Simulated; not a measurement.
# Li2O2Cu, a composed functional: a self-consistent calculation at fixed positions

Program: an electronic-structure code (development build), plane waves with its own PAW datasets. The cell matches entry 1540095 of the Crystallography Open Database, at 1.000 times its volume per atom.

## Input

Lengths are in Å, energies in eV and positions fractional. Keys for the starting density, mixing and convergence are left out.

```yaml
crystal:
  lattice:
    - [-1.81635374, 1.42044843, 4.66265136]
    - [1.81635374, -1.42044843, 4.66265136]
    - [1.81635374, 1.42044843, -4.66265136]
  atoms:
    - { symbol: Li, position: [0.7187, 0.7187, 0.0] }
    - { symbol: Li, position: [0.2813, 0.2813, 0.0] }
    - { symbol: O, position: [0.6427, 0.1427, 0.5] }
    - { symbol: O, position: [0.3573, 0.8573, 0.5] }
    - { symbol: Cu, position: [0.0, 0.0, 0.0] }
kpoints:
  mp_grid: { grid: [7, 5, 8], shift: [0.5, 0.0, 0.0] }
magnetization:
  spin_polarized: false
scf:
  occupations: { method: fermi_dirac }
  lower_state_search: "off"
hamiltonian:
  pseudopotentials: { kind: paw }
  xc: { exchange: { rpw86: 0.26, rpbe: 0.74 }, correlation: pbesol }
basis:
  ecutwfc: 420
```

## Result

- Free energy: -8198.6856 eV per cell, -1639.7371 eV per atom (its zero depends on the PAW datasets)
- Energy extrapolated to zero smearing: -8198.6366 eV per cell
- Valence electrons: 37
- k-points at the start of the run: 141
- Spin: not polarised

Electrons near each atom are the smooth valence density's integral over a sphere (radii in Å: Li 1.40, O 0.95, Cu 1.40). The spheres may overlap, only waves up to 11 Å⁻¹ are summed, and the values aren't ionic charges.

| Atom | Electrons |
|---|---|
| Li 1 | 4.03 |
| Li 2 | 4.03 |
| O 3 | 5.72 |
| O 4 | 5.72 |
| Cu 5 | 19.15 |

Long-wave Fourier components of the smooth valence density, as its integral over the cell times exp(-iG·r), in electrons:

| h k l | d, Å | Re | Im |
|---|---|---|---|
| 1 1 -1 | 4.663 | 9.96 | 0.00 |
| 0 1 0 | 3.385 | 20.5 | 0.00 |
| 1 0 -1 | 3.385 | 20.5 | 0.00 |
| 0 1 -1 | 2.718 | 7.83 | 0.00 |
| 1 0 0 | 2.718 | 7.83 | 0.00 |
| 1 2 -1 | 2.362 | 7.89 | 0.00 |
| 2 1 -2 | 2.362 | 7.89 | 0.00 |
| 2 2 -2 | 2.331 | 8.47 | 0.00 |
| 0 0 1 | 2.238 | 8.59 | 0.00 |
| 1 -1 0 | 2.238 | 8.59 | 0.00 |
| 1 2 -2 | 2.097 | 19.5 | 0.00 |
| 2 1 -1 | 2.097 | 19.5 | 0.00 |
| 0 2 -1 | 2.018 | 10.1 | 0.00 |
| 1 1 0 | 2.018 | 10.1 | 0.00 |

This state isn't known to be the ground state.
